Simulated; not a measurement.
# O8Au2In2Co2H2, PBE: a self-consistent calculation at fixed positions

Program: an electronic-structure code (development build), plane waves with its own PAW datasets. The cell is a stack of two films. It was generated, and needn't be a real material.

## Input

Lengths are in Å, energies in eV and positions fractional. Keys for the starting density, mixing and convergence are left out.

```yaml
crystal:
  lattice:
    - [3.307629, -0.005767, -0.009812]
    - [1.648819, 2.62655, -0.026761]
    - [-0.071549, -0.184013, 23.520847]
  atoms:
    - { symbol: O, position: [0.803805, 0.511615, 0.272623] }
    - { symbol: O, position: [0.140866, 0.841527, 0.597948] }
    - { symbol: O, position: [0.799488, 0.510318, 0.489619] }
    - { symbol: O, position: [0.136343, 0.837909, 0.160005] }
    - { symbol: Au, position: [0.804773, 0.48834, 0.381295] }
    - { symbol: Au, position: [0.150545, 0.825754, 0.053584] }
    - { symbol: In, position: [0.464336, 0.188992, 0.215671] }
    - { symbol: In, position: [0.468003, 0.161817, 0.543959] }
    - { symbol: Co, position: [0.006454, 0.760567, 0.770119] }
    - { symbol: Co, position: [0.023397, 0.739095, 0.932845] }
    - { symbol: O, position: [0.337146, 0.062146, 0.804242] }
    - { symbol: O, position: [0.697596, 0.39843, 0.968574] }
    - { symbol: O, position: [0.352636, 0.068649, 0.897797] }
    - { symbol: O, position: [0.68593, 0.41029, 0.733092] }
    - { symbol: H, position: [0.351742, 0.077214, 0.85216] }
    - { symbol: H, position: [0.672796, 0.413852, 0.687856] }
kpoints:
  mp_grid: { grid: [6, 7, 1], shift: [0.5, 0.5, 0.5] }
magnetization:
  spin_polarized: false
scf:
  occupations: { method: fermi_dirac }
  lower_state_search: "off"
hamiltonian:
  pseudopotentials: { kind: paw }
  xc: pbe
basis:
  ecutwfc: 420
```

## Result

- Free energy: -52308.2596 eV per cell, -3269.2662 eV per atom (its zero depends on the PAW datasets)
- Energy extrapolated to zero smearing: -52308.1471 eV per cell
- Valence electrons: 148
- k-points at the start of the run: 21
- Spin: not polarised

Electrons near each atom are the smooth valence density's integral over a sphere (radii in Å: O 0.95, Au 1.40, In 1.40, Co 1.39, H 0.66). The spheres may overlap, only waves up to 11 Å⁻¹ are summed, and the values aren't ionic charges.

| Atom | Electrons |
|---|---|
| O 1 | 5.51 |
| O 2 | 5.54 |
| O 3 | 5.54 |
| O 4 | 5.53 |
| Au 5 | 17.46 |
| Au 6 | 17.52 |
| In 7 | 11.52 |
| In 8 | 11.61 |
| Co 9 | 17.07 |
| Co 10 | 17.13 |
| O 11 | 5.74 |
| O 12 | 5.55 |
| O 13 | 5.78 |
| O 14 | 5.76 |
| H 15 | 1.11 |
| H 16 | 0.80 |

Long-wave Fourier components of the smooth valence density, as its integral over the cell times exp(-iG·r), in electrons:

| h k l | d, Å | Re | Im |
|---|---|---|---|
| 0 0 1 | 23.518 | 15.6 | 5.72 |
| 0 0 2 | 11.759 | 5.54 | 13.8 |
| 0 0 3 | 7.839 | -3.75 | -1.11 |
| 0 0 4 | 5.880 | 17.9 | -3.79 |
| 0 0 5 | 4.704 | 17.0 | 29.3 |
| 0 0 6 | 3.920 | -35.0 | -14.8 |
| 0 0 7 | 3.360 | -37.8 | -2.26 |
| 0 0 8 | 2.940 | -4.17 | -20.0 |
| 1 0 0 | 2.804 | 20.2 | -1.51 |
| 1 1 0 | 2.795 | 6.12 | 9.67 |
| 1 0 1 | 2.786 | 22.9 | -12.0 |
| 1 0 -1 | 2.784 | 6.37 | -29.7 |
| 1 1 -1 | 2.780 | 32.2 | 15.8 |
| 1 1 1 | 2.771 | 0.02 | 19.8 |

This state isn't known to be the ground state.
